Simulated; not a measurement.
# H2Au2Pr2, PBE: a self-consistent calculation at fixed positions

Program: an electronic-structure code (development build), plane waves with its own PAW datasets. The cell is a known structure type with other elements put in, then strained and with its atoms displaced. It was generated, and needn't be a real material.

## Input

Lengths are in Å, energies in eV and positions fractional. Keys for the starting density, mixing and convergence are left out.

```yaml
crystal:
  lattice:
    - [4.035226, 0.025045, -0.012716]
    - [1.979257, -6.092575, 0.015586]
    - [0.015345, 0.017291, -4.908204]
  atoms:
    - { symbol: H, position: [0.212942, 0.562876, 0.749094] }
    - { symbol: H, position: [0.777685, 0.4329, 0.241014] }
    - { symbol: Au, position: [0.566764, 0.86552, 0.74178] }
    - { symbol: Au, position: [0.433566, 0.152345, 0.249987] }
    - { symbol: Pr, position: [0.851387, 0.269914, 0.755157] }
    - { symbol: Pr, position: [0.137385, 0.722004, 0.254162] }
kpoints:
  mp_grid: { grid: [5, 3, 4], shift: [0.0, 0.0, 0.5] }
magnetization:
  spin_polarized: false
scf:
  occupations: { method: fermi_dirac }
  lower_state_search: "off"
hamiltonian:
  pseudopotentials: { kind: paw }
  xc: pbe
basis:
  ecutwfc: 420
```

## Result

- Free energy: -40201.5662 eV per cell, -6700.2610 eV per atom (its zero depends on the PAW datasets)
- Energy extrapolated to zero smearing: -40201.0606 eV per cell
- Valence electrons: 66
- k-points at the start of the run: 30
- Spin: not polarised

Electrons near each atom are the smooth valence density's integral over a sphere (radii in Å: H 0.66, Au 1.40, Pr 1.40). The spheres may overlap, only waves up to 11 Å⁻¹ are summed, and the values aren't ionic charges.

| Atom | Electrons |
|---|---|
| H 1 | 0.58 |
| H 2 | 0.58 |
| Au 3 | 17.80 |
| Au 4 | 17.80 |
| Pr 5 | 10.32 |
| Pr 6 | 10.30 |

Long-wave Fourier components of the smooth valence density, as its integral over the cell times exp(-iG·r), in electrons:

| h k l | d, Å | Re | Im |
|---|---|---|---|
| 0 1 0 | 6.105 | 16.0 | -1.27 |
| 0 0 1 | 4.908 | -0.70 | -0.01 |
| 1 0 0 | 3.845 | -16.1 | 0.36 |
| 0 1 -1 | 3.838 | 7.34 | -2.60 |
| 1 1 0 | 3.817 | -14.4 | 2.07 |
| 0 1 1 | 3.812 | -8.39 | 0.58 |
| 0 2 0 | 3.052 | -15.3 | 0.08 |
| 1 0 1 | 3.039 | -16.5 | -0.18 |
| 1 1 1 | 3.018 | 18.3 | -0.20 |
| 1 0 -1 | 3.015 | 17.5 | 0.30 |
| 1 1 -1 | 3.008 | -17.0 | 0.12 |
| 1 -1 0 | 2.883 | -15.5 | -0.41 |
| 1 2 0 | 2.848 | -13.4 | -0.31 |
| 0 2 -1 | 2.600 | 21.4 | -2.53 |

This state isn't known to be the ground state.
